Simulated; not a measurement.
# N5P3, B3LYP5: a self-consistent calculation at fixed positions

Program: an electronic-structure code (development build), plane waves with its own PAW datasets. The cell is strained, with displaced atoms. It was generated, and needn't be a real material.

## Input

Lengths are in Å, energies in eV and positions fractional. Keys for the starting density, mixing and convergence are left out.

```yaml
crystal:
  lattice:
    - [0.014342, 2.652322, 0.027766]
    - [-0.023346, 0.046757, 4.498382]
    - [6.65866, 1.338106, -2.269455]
  atoms:
    - { symbol: "N", position: [0.156571, 0.010616, 0.783231] }
    - { symbol: "N", position: [0.887648, 0.224185, 0.191678] }
    - { symbol: "N", position: [0.492852, 0.528034, 0.992157] }
    - { symbol: P, position: [0.771217, 0.785863, 0.623263] }
    - { symbol: P, position: [0.326627, 0.08673, 0.362744] }
    - { symbol: P, position: [0.010347, 0.265616, 0.991976] }
    - { symbol: "N", position: [0.78489, 0.911251, 0.441517] }
    - { symbol: "N", position: [0.248089, 0.524237, 0.58725] }
kpoints:
  mp_grid: { grid: [5, 3, 2], shift: [0, 0, 0] }
magnetization:
  spin_polarized: false
scf:
  occupations: { method: fermi_dirac }
hamiltonian:
  pseudopotentials: { kind: paw }
  xc: b3lyp5
basis:
  ecutwfc: 420
```

## Result

The hybrid ran on the mesh above. Its free energy and density were then corrected to a 7×4×3 mesh, by adding the change that a BLYP run showed between the two meshes.

- Free energy: -4195.5412 eV per cell, -524.4426 eV per atom (its zero depends on the PAW datasets)
- Valence electrons: 40
- k-points at the start of the run: 16
- Spin: not polarised

Electrons near each atom are the smooth valence density's integral over a sphere (radii in Å: N 1.02, P 1.39). The spheres may overlap, only waves up to 11 Å⁻¹ are summed, and the values aren't ionic charges.

| Atom | Electrons |
|---|---|
| N 1 | 5.50 |
| N 2 | 5.31 |
| N 3 | 4.98 |
| P 4 | 7.54 |
| P 5 | 5.80 |
| P 6 | 7.98 |
| N 7 | 5.55 |
| N 8 | 5.18 |

Long-wave Fourier components of the smooth valence density, as its integral over the cell times exp(-iG·r), in electrons:

| h k l | d, Å | Re | Im |
|---|---|---|---|
| 0 0 1 | 6.639 | -2.26 | 1.18 |
| 0 1 -1 | 4.273 | 0.89 | -5.57 |
| 0 1 0 | 4.246 | 2.55 | -2.33 |
| 0 0 2 | 3.320 | 3.49 | -1.33 |
| 0 1 -2 | 3.171 | -6.60 | -3.27 |
| 0 1 1 | 3.138 | -8.18 | -6.18 |
| 1 0 1 | 2.606 | 4.51 | -0.72 |
| 1 0 0 | 2.595 | 2.61 | -0.75 |
| 1 1 0 | 2.305 | 4.09 | -0.02 |
| 0 1 -3 | 2.297 | -6.36 | 8.88 |
| 1 0 2 | 2.286 | -4.90 | 0.51 |
| 0 1 2 | 2.276 | -5.98 | 7.87 |
| 1 0 -1 | 2.264 | -6.40 | 0.06 |
| 1 -1 1 | 2.264 | 3.35 | 0.53 |

This state isn't known to be the ground state.
